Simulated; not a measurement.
# Cd2O8Pd6, r2SCAN: a self-consistent calculation at fixed positions

Program: an electronic-structure code (development build), plane waves with its own PAW datasets. The cell is a crystal's, with a point defect. It was generated, and needn't be a real material.

## Input

Lengths are in Å, energies in eV and positions fractional. Keys for the starting density, mixing and convergence are left out.

```yaml
crystal:
  lattice:
    - [5.699526, 0.122867, 0.032354]
    - [0.122867, 5.902011, 0.086434]
    - [0.032354, 0.086434, 5.984891]
  atoms:
    - { symbol: Cd, position: [0.006005, 0.995866, 0.021986] }
    - { symbol: Cd, position: [0.50068, 0.487354, 0.510209] }
    - { symbol: O, position: [0.241498, 0.997965, 0.501675] }
    - { symbol: Pd, position: [0.50014, 0.7329, 0.988311] }
    - { symbol: Pd, position: [0.750562, 0.981488, 0.498417] }
    - { symbol: Pd, position: [0.501294, 0.25904, 0.00641] }
    - { symbol: Pd, position: [0.990849, 0.48591, 0.755822] }
    - { symbol: Pd, position: [0.995633, 0.484202, 0.260583] }
    - { symbol: O, position: [0.235129, 0.280109, 0.254371] }
    - { symbol: O, position: [0.276124, 0.788406, 0.772226] }
    - { symbol: O, position: [0.762159, 0.730453, 0.268965] }
    - { symbol: O, position: [0.701815, 0.251727, 0.720032] }
    - { symbol: O, position: [0.748919, 0.758463, 0.722192] }
    - { symbol: O, position: [0.76471, 0.255631, 0.234091] }
    - { symbol: O, position: [0.212896, 0.254258, 0.749556] }
    - { symbol: Pd, position: [0.275654, 0.740925, 0.268538] }
kpoints:
  mp_grid: { grid: [3, 3, 3], shift: [0.0, 0.0, 0.5] }
magnetization:
  spin_polarized: false
scf:
  occupations: { method: fermi_dirac }
  lower_state_search: "off"
hamiltonian:
  pseudopotentials: { kind: paw }
  xc: r2scan
basis:
  ecutwfc: 500
```

## Result

- Free energy: -62979.4079 eV per cell, -3936.2130 eV per atom (its zero depends on the PAW datasets)
- Energy extrapolated to zero smearing: -62979.2977 eV per cell
- Valence electrons: 196
- k-points at the start of the run: 14
- Spin: not polarised

Electrons near each atom are the smooth valence density's integral over a sphere (radii in Å: Cd 1.40, O 0.95, Pd 1.40). The spheres may overlap, only waves up to 11 Å⁻¹ are summed, and the values aren't ionic charges.

| Atom | Electrons |
|---|---|
| Cd 1 | 18.55 |
| Cd 2 | 18.75 |
| O 3 | 5.32 |
| Pd 4 | 17.99 |
| Pd 5 | 17.51 |
| Pd 6 | 17.33 |
| Pd 7 | 17.52 |
| Pd 8 | 18.32 |
| O 9 | 5.68 |
| O 10 | 5.57 |
| O 11 | 5.68 |
| O 12 | 5.63 |
| O 13 | 5.71 |
| O 14 | 5.68 |
| O 15 | 5.60 |
| Pd 16 | 18.06 |

Long-wave Fourier components of the smooth valence density, as its integral over the cell times exp(-iG·r), in electrons:

| h k l | d, Å | Re | Im |
|---|---|---|---|
| 0 0 1 | 5.983 | 6.24 | -11.2 |
| 0 1 0 | 5.896 | -14.2 | 8.09 |
| 1 0 0 | 5.696 | -2.10 | 0.95 |
| 0 1 1 | 4.261 | 18.6 | -1.39 |
| 1 1 0 | 4.186 | 13.4 | 2.93 |
| 1 0 1 | 4.146 | -5.77 | -14.2 |
| 0 1 -1 | 4.140 | 3.26 | -2.34 |
| 1 0 -1 | 4.104 | 12.1 | -6.39 |
| 1 -1 0 | 4.013 | -1.04 | 11.1 |
| 1 1 1 | 3.475 | 5.38 | -19.1 |
| 1 1 -1 | 3.385 | 2.52 | -0.11 |
| 1 -1 -1 | 3.352 | -2.82 | -14.5 |
| 1 -1 1 | 3.314 | 3.00 | -0.87 |
| 0 0 2 | 2.991 | 1.15 | -1.09 |

This state isn't known to be the ground state.
